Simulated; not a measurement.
# F6SrSn, PBE: a self-consistent calculation at fixed positions

Program: an electronic-structure code (development build), plane waves with its own PAW datasets. The cell is a known structure type with other elements put in, at an estimated volume. It was generated, and needn't be a real material.

## Input

Lengths are in Å, energies in eV and positions fractional. Keys for the starting density, mixing and convergence are left out.

```yaml
crystal:
  lattice:
    - [5.457773, 0.0, 0.0]
    - [-2.728886, 4.726573, 0.0]
    - [0.0, -3.151046, 4.902167]
  atoms:
    - { symbol: F, position: [0.421, 0.23, 0.249] }
    - { symbol: F, position: [0.019, 0.44, 0.249] }
    - { symbol: F, position: [0.809, 0.828, 0.249] }
    - { symbol: F, position: [0.579, 0.77, 0.751] }
    - { symbol: F, position: [0.981, 0.56, 0.751] }
    - { symbol: F, position: [0.191, 0.172, 0.751] }
    - { symbol: Sr, position: [0.5, 0.0, 0.5] }
    - { symbol: Sn, position: [0.0, 0.0, 0.0] }
kpoints:
  mp_grid: { grid: [4, 5, 4], shift: [0.0, 0.5, 0.0] }
magnetization:
  spin_polarized: false
scf:
  occupations: { method: fermi_dirac, width: 0.0316 }
  lower_state_search: "off"
hamiltonian:
  pseudopotentials: { kind: paw }
  xc: pbe
basis:
  ecutwfc: 420
```

## Result

- Free energy: -14425.5667 eV per cell, -1803.1958 eV per atom (its zero depends on the PAW datasets)
- Energy extrapolated to zero smearing: -14425.5667 eV per cell
- Valence electrons: 66
- k-points at the start of the run: 42
- Spin: not polarised

Electrons near each atom are the smooth valence density's integral over a sphere (radii in Å: F 0.96, Sr 1.40, Sn 1.40). The spheres may overlap, only waves up to 11 Å⁻¹ are summed, and the values aren't ionic charges.

| Atom | Electrons |
|---|---|
| F 1 | 6.68 |
| F 2 | 6.68 |
| F 3 | 6.68 |
| F 4 | 6.68 |
| F 5 | 6.68 |
| F 6 | 6.68 |
| Sr 7 | 7.99 |
| Sn 8 | 12.27 |

Long-wave Fourier components of the smooth valence density, as its integral over the cell times exp(-iG·r), in electrons:

| h k l | d, Å | Re | Im |
|---|---|---|---|
| 0 0 1 | 4.902 | 3.93 | 0.00 |
| 1 0 0 | 4.500 | 9.72 | 0.00 |
| 1 -1 0 | 4.500 | 9.72 | 0.00 |
| 0 1 -1 | 4.500 | 9.72 | 0.00 |
| 1 0 -1 | 3.976 | 11.5 | 0.00 |
| 1 -1 1 | 3.976 | 11.5 | 0.00 |
| 0 1 0 | 3.976 | 11.5 | 0.00 |
| 0 1 -2 | 2.902 | 15.9 | 0.00 |
| 1 0 1 | 2.902 | 15.9 | 0.00 |
| 1 -1 -1 | 2.902 | 15.9 | 0.00 |
| 1 1 -1 | 2.729 | -2.27 | 0.00 |
| 2 -1 0 | 2.729 | -2.27 | 0.00 |
| 1 -2 1 | 2.729 | -2.27 | 0.00 |
| 1 0 -2 | 2.497 | -1.60 | 0.00 |

This state isn't known to be the ground state.
